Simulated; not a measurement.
# Cu2Ti4As8, a composed functional: a self-consistent calculation at fixed positions

Program: an electronic-structure code (development build), plane waves with its own PAW datasets. The cell is a known structure type with other elements put in, at an estimated volume. It was generated, and needn't be a real material.

## Input

Lengths are in Å, energies in eV and positions fractional. Keys for the starting density, mixing and convergence are left out.

```yaml
crystal:
  lattice:
    - [0.0, 5.023746, 5.023746]
    - [5.023746, 0.0, 5.023746]
    - [5.023746, 5.023746, 0.0]
  atoms:
    - { symbol: Cu, position: [0.125, 0.125, 0.125] }
    - { symbol: Cu, position: [0.875, 0.875, 0.875] }
    - { symbol: Ti, position: [0.5, 0.5, 0.5] }
    - { symbol: Ti, position: [0.0, 0.5, 0.5] }
    - { symbol: Ti, position: [0.5, 0.5, 0.0] }
    - { symbol: Ti, position: [0.5, 0.0, 0.5] }
    - { symbol: As, position: [0.25525, 0.25525, 0.25525] }
    - { symbol: As, position: [0.26575, 0.74475, 0.74475] }
    - { symbol: As, position: [0.25525, 0.25525, 0.73425] }
    - { symbol: As, position: [0.74475, 0.26575, 0.74475] }
    - { symbol: As, position: [0.73425, 0.25525, 0.25525] }
    - { symbol: As, position: [0.74475, 0.74475, 0.74475] }
    - { symbol: As, position: [0.25525, 0.73425, 0.25525] }
    - { symbol: As, position: [0.74475, 0.74475, 0.26575] }
kpoints:
  mp_grid: { grid: [3, 3, 3], shift: [0.0, 0.0, 0.0] }
magnetization:
  spin_polarized: false
scf:
  occupations: { method: fermi_dirac, width: 0.024 }
  lower_state_search: "off"
hamiltonian:
  pseudopotentials: { kind: paw }
  xc: { exchange: pbe, correlation: pbe }
basis:
  ecutwfc: 420
```

## Result

- Free energy: -62099.7112 eV per cell, -4435.6937 eV per atom (its zero depends on the PAW datasets)
- Energy extrapolated to zero smearing: -62099.6955 eV per cell
- Valence electrons: 206
- k-points at the start of the run: 4
- Spin: not polarised

Electrons near each atom are the smooth valence density's integral over a sphere (radii in Å: Cu 1.40, Ti 1.40, As 1.40). The spheres may overlap, only waves up to 11 Å⁻¹ are summed, and the values aren't ionic charges.

| Atom | Electrons |
|---|---|
| Cu 1 | 19.05 |
| Cu 2 | 19.05 |
| Ti 3 | 11.32 |
| Ti 4 | 11.32 |
| Ti 5 | 11.32 |
| Ti 6 | 11.32 |
| As 7 | 14.32 |
| As 8 | 14.32 |
| As 9 | 14.32 |
| As 10 | 14.32 |
| As 11 | 14.32 |
| As 12 | 14.32 |
| As 13 | 14.32 |
| As 14 | 14.32 |

Long-wave Fourier components of the smooth valence density, as its integral over the cell times exp(-iG·r), in electrons:

| h k l | d, Å | Re | Im |
|---|---|---|---|
| 1 1 1 | 5.801 | 0.98 | 0.00 |
| 0 0 1 | 5.801 | -0.98 | 0.00 |
| 0 1 0 | 5.801 | -0.98 | 0.00 |
| 1 0 0 | 5.801 | -0.98 | 0.00 |
| 1 2 1 | 3.552 | -31.5 | 0.00 |
| 2 1 1 | 3.552 | -31.5 | 0.00 |
| 0 1 -1 | 3.552 | 31.5 | 0.00 |
| 1 0 -1 | 3.552 | 31.5 | 0.00 |
| 1 1 2 | 3.552 | -31.5 | 0.00 |
| 1 -1 0 | 3.552 | 31.5 | 0.00 |
| 1 2 2 | 3.029 | -34.0 | 0.00 |
| 2 1 2 | 3.029 | -34.0 | 0.00 |
| 0 1 2 | 3.029 | -34.0 | 0.00 |
| 0 2 1 | 3.029 | -34.0 | 0.00 |

This state isn't known to be the ground state.
